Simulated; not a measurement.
# Zn3Ag3F9, r2SCAN: a self-consistent calculation at fixed positions

Program: an electronic-structure code (development build), plane waves with its own PAW datasets. The cell is a slab in vacuum. It was generated, and needn't be a real material.

## Input

Lengths are in Å, energies in eV and positions fractional. Keys for the starting density, mixing and convergence are left out.

```yaml
crystal:
  lattice:
    - [5.293269, 0.0, 0.0]
    - [-2.660897, -4.620425, 0.0]
    - [0.0, 0.0, 22.37764353]
  atoms:
    - { symbol: Zn, position: [0.740629, 0.252678, 0.436147] }
    - { symbol: Zn, position: [0.052557, 0.905375, 0.52655849] }
    - { symbol: Zn, position: [0.368864, 0.554183, 0.62015661] }
    - { symbol: Ag, position: [0.066844, 0.911954, 0.37984339] }
    - { symbol: Ag, position: [0.399266, 0.58061, 0.47925671] }
    - { symbol: Ag, position: [0.71594, 0.225044, 0.57368131] }
    - { symbol: F, position: [0.577972, 0.924547, 0.38397973] }
    - { symbol: F, position: [0.901816, 0.591536, 0.47995918] }
    - { symbol: F, position: [0.222406, 0.241023, 0.57686716] }
    - { symbol: F, position: [0.579637, 0.413706, 0.3853415] }
    - { symbol: F, position: [0.89471, 0.085261, 0.48040814] }
    - { symbol: F, position: [0.214076, 0.732231, 0.57785375] }
    - { symbol: F, position: [0.085588, 0.41602, 0.38527007] }
    - { symbol: F, position: [0.434234, 0.107386, 0.47900319] }
    - { symbol: F, position: [0.718445, 0.734228, 0.57482175] }
kpoints:
  mp_grid: { grid: [4, 4, 1], shift: [0.0, 0.5, 0.0] }
magnetization:
  spin_polarized: false
scf:
  occupations: { method: fermi_dirac }
  lower_state_search: "off"
hamiltonian:
  pseudopotentials: { kind: paw }
  xc: r2scan
efield:
  axis: 3
  dipole_correction: true
  amplitude: -0.15
basis:
  ecutwfc: 500
```

## Result

- Free energy: -40072.1179 eV per cell, -2671.4745 eV per atom (its zero depends on the PAW datasets)
- Energy extrapolated to zero smearing: -40072.0022 eV per cell
- Valence electrons: 156
- k-points at the start of the run: 8
- Spin: not polarised

Electrons near each atom are the smooth valence density's integral over a sphere (radii in Å: Zn 1.40, Ag 1.40, F 0.96). The spheres may overlap, only waves up to 11 Å⁻¹ are summed, and the values aren't ionic charges.

| Atom | Electrons |
|---|---|
| Zn 1 | 13.56 |
| Zn 2 | 12.77 |
| Zn 3 | 12.28 |
| Ag 4 | 17.61 |
| Ag 5 | 17.82 |
| Ag 6 | 17.81 |
| F 7 | 6.68 |
| F 8 | 6.85 |
| F 9 | 6.83 |
| F 10 | 6.69 |
| F 11 | 6.85 |
| F 12 | 6.81 |
| F 13 | 6.66 |
| F 14 | 6.86 |
| F 15 | 6.79 |

Long-wave Fourier components of the smooth valence density, as its integral over the cell times exp(-iG·r), in electrons:

| h k l | d, Å | Re | Im |
|---|---|---|---|
| 0 0 1 | 22.378 | -136 | -8.39 |
| 0 0 2 | 11.189 | 83.9 | 10.3 |
| 0 0 3 | 7.459 | -24.7 | -3.70 |
| 0 0 4 | 5.594 | -18.1 | -7.04 |
| 0 1 0 | 4.620 | -0.54 | -1.76 |
| 1 -1 0 | 4.599 | -0.49 | 1.31 |
| 1 0 0 | 4.587 | 0.15 | 0.70 |
| 0 1 1 | 4.525 | 1.13 | -6.34 |
| 0 1 -1 | 4.525 | -0.22 | 11.1 |
| 1 -1 1 | 4.505 | -7.78 | -1.74 |
| 1 -1 -1 | 4.505 | 10.5 | -0.38 |
| 1 0 1 | 4.494 | 2.66 | -10.4 |
| 1 0 -1 | 4.494 | -2.28 | 6.20 |
| 0 0 5 | 4.476 | 31.9 | 14.0 |

This state isn't known to be the ground state.
